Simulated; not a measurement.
# VRu, PBE: a self-consistent calculation at fixed positions

Program: an electronic-structure code (development build), plane waves with its own PAW datasets. The cell is strained, with displaced atoms. It was generated, and needn't be a real material.

## Input

Lengths are in Å, energies in eV and positions fractional. Keys for the starting density, mixing and convergence are left out.

```yaml
crystal:
  lattice:
    - [2.963854, -0.005169, 0.008063]
    - [-0.005169, 2.958764, 0.005996]
    - [0.008562, 0.006367, 3.160307]
  atoms:
    - { symbol: V, position: [0.479383, 0.498587, 0.504476] }
    - { symbol: Ru, position: [0.016534, 0.981269, 0.027668] }
kpoints:
  mp_grid: { grid: [6, 6, 6], shift: [0.0, 0.0, 0.0] }
magnetization:
  spin_polarized: false
scf:
  occupations: { method: fermi_dirac }
  lower_state_search: "off"
hamiltonian:
  pseudopotentials: { kind: paw }
  xc: pbe
basis:
  ecutwfc: 420
```

## Result

- Free energy: -8791.5598 eV per cell, -4395.7799 eV per atom (its zero depends on the PAW datasets)
- Energy extrapolated to zero smearing: -8791.5098 eV per cell
- Valence electrons: 29
- k-points at the start of the run: 112
- Spin: not polarised

Electrons near each atom are the smooth valence density's integral over a sphere (radii in Å: V 1.40, Ru 1.40). The spheres may overlap, only waves up to 11 Å⁻¹ are summed, and the values aren't ionic charges.

| Atom | Electrons |
|---|---|
| V 1 | 12.50 |
| Ru 2 | 15.34 |

Long-wave Fourier components of the smooth valence density, as its integral over the cell times exp(-iG·r), in electrons:

| h k l | d, Å | Re | Im |
|---|---|---|---|
| 0 0 1 | 3.160 | 1.31 | -1.53 |
| 1 0 0 | 2.964 | 1.30 | -2.09 |
| 0 1 0 | 2.959 | 1.22 | 1.06 |
| 1 0 1 | 2.168 | 12.4 | -1.16 |
| 0 1 1 | 2.164 | 12.7 | -0.48 |
| 1 0 -1 | 2.156 | 12.5 | 1.42 |
| 0 1 -1 | 2.155 | 12.3 | 2.08 |
| 1 -1 0 | 2.098 | 12.0 | -0.64 |
| 1 1 0 | 2.090 | 12.0 | 0.90 |
| 1 1 1 | 1.749 | -0.33 | -1.23 |
| 1 -1 1 | 1.748 | -0.62 | -2.15 |
| 1 -1 -1 | 1.747 | -0.26 | -0.91 |
| 1 1 -1 | 1.738 | -0.33 | 0.04 |
| 0 0 2 | 1.580 | 7.34 | -1.42 |

This state isn't known to be the ground state.
